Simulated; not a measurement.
# La3O18N9, r2SCAN: a self-consistent calculation at fixed positions

Program: an electronic-structure code (development build), plane waves with its own PAW datasets. The cell is a slab in vacuum. It was generated, and needn't be a real material.

## Input

Lengths are in Å, energies in eV and positions fractional. Keys for the starting density, mixing and convergence are left out.

```yaml
crystal:
  lattice:
    - [6.133119, 0.0, 0.0]
    - [-2.667496, -5.618446, 0.0]
    - [0.0, 0.0, 21.485252]
  atoms:
    - { symbol: La, position: [0.186009, 0.201069, 0.132323] }
    - { symbol: La, position: [0.428149, 0.438949, 0.303085] }
    - { symbol: La, position: [0.662513, 0.691948, 0.473032] }
    - { symbol: O, position: [0.163149, 0.573513, 0.11204] }
    - { symbol: O, position: [0.401253, 0.8319, 0.282858] }
    - { symbol: O, position: [0.645253, 0.074723, 0.453006] }
    - { symbol: O, position: [0.569489, 0.161336, 0.111588] }
    - { symbol: O, position: [0.808011, 0.415194, 0.284991] }
    - { symbol: O, position: [0.055059, 0.668076, 0.453912] }
    - { symbol: O, position: [0.608909, 0.603753, 0.010789] }
    - { symbol: O, position: [0.836538, 0.865316, 0.181871] }
    - { symbol: O, position: [0.088516, 0.100084, 0.352251] }
    - { symbol: O, position: [0.083671, 0.843475, 0.062311] }
    - { symbol: O, position: [0.324081, 0.074723, 0.233771] }
    - { symbol: O, position: [0.568446, 0.352078, 0.402213] }
    - { symbol: O, position: [0.835484, 0.100389, 0.063819] }
    - { symbol: O, position: [0.068902, 0.349132, 0.235819] }
    - { symbol: O, position: [0.318441, 0.589474, 0.402705] }
    - { symbol: O, position: [0.286497, 0.291926, 0.019043] }
    - { symbol: O, position: [0.512122, 0.527178, 0.191795] }
    - { symbol: O, position: [0.761036, 0.788516, 0.359287] }
    - { symbol: "N", position: [0.104096, 0.647252, 0.068849] }
    - { symbol: "N", position: [0.326854, 0.893189, 0.238882] }
    - { symbol: "N", position: [0.575585, 0.148134, 0.41005] }
    - { symbol: "N", position: [0.633358, 0.097107, 0.067488] }
    - { symbol: "N", position: [0.875557, 0.350952, 0.237905] }
    - { symbol: "N", position: [0.111391, 0.603634, 0.408492] }
    - { symbol: "N", position: [0.684378, 0.696822, 0.15786] }
    - { symbol: "N", position: [0.92693, 0.948481, 0.327833] }
    - { symbol: "N", position: [0.173247, 0.204642, 0.500914] }
kpoints:
  mp_grid: { grid: [3, 3, 1], shift: [0.0, 0.0, 0.0] }
magnetization:
  spin_polarized: false
scf:
  occupations: { method: fermi_dirac, width: 0.0776 }
  lower_state_search: "off"
hamiltonian:
  pseudopotentials: { kind: paw }
  xc: r2scan
basis:
  ecutwfc: 500
```

## Result

- Free energy: -32455.1473 eV per cell, -1081.8382 eV per atom (its zero depends on the PAW datasets)
- Energy extrapolated to zero smearing: -32454.8860 eV per cell
- Valence electrons: 186
- k-points at the start of the run: 5
- Spin: not polarised

Electrons near each atom are the smooth valence density's integral over a sphere (radii in Å: La 1.40, O 0.95, N 1.02). The spheres may overlap, only waves up to 11 Å⁻¹ are summed, and the values aren't ionic charges.

| Atom | Electrons |
|---|---|
| La 1 | 8.15 |
| La 2 | 8.17 |
| La 3 | 8.07 |
| O 4 | 6.17 |
| O 5 | 6.16 |
| O 6 | 6.10 |
| O 7 | 6.19 |
| O 8 | 6.07 |
| O 9 | 6.17 |
| O 10 | 5.10 |
| O 11 | 6.12 |
| O 12 | 6.19 |
| O 13 | 5.85 |
| O 14 | 6.30 |
| O 15 | 5.96 |
| O 16 | 6.01 |
| O 17 | 6.17 |
| O 18 | 5.93 |
| O 19 | 5.23 |
| O 20 | 5.90 |
| O 21 | 6.01 |
| N 22 | 6.17 |
| N 23 | 6.76 |
| N 24 | 6.08 |
| N 25 | 6.38 |
| N 26 | 6.35 |
| N 27 | 6.14 |
| N 28 | 5.96 |
| N 29 | 6.31 |
| N 30 | 4.21 |

Long-wave Fourier components of the smooth valence density, as its integral over the cell times exp(-iG·r), in electrons:

| h k l | d, Å | Re | Im |
|---|---|---|---|
| 0 0 1 | 21.485 | -3.11 | -115 |
| 0 0 2 | 10.743 | 4.04 | 0.59 |
| 0 0 3 | 7.162 | -1.29 | -37.3 |
| 0 1 0 | 5.618 | -5.20 | -2.83 |
| 1 0 0 | 5.540 | -5.79 | -3.46 |
| 0 1 1 | 5.436 | 1.50 | -4.43 |
| 0 1 -1 | 5.436 | 8.07 | -9.81 |
| 0 0 4 | 5.371 | 4.78 | -1.18 |
| 1 0 1 | 5.365 | 1.24 | -2.93 |
| 1 0 -1 | 5.365 | 8.77 | -9.20 |
| 1 -1 0 | 5.220 | 15.0 | 1.89 |
| 1 -1 1 | 5.072 | 2.53 | -5.92 |
| 1 -1 -1 | 5.072 | 0.68 | 6.17 |
| 0 1 2 | 4.979 | -5.59 | -2.93 |

This state isn't known to be the ground state.
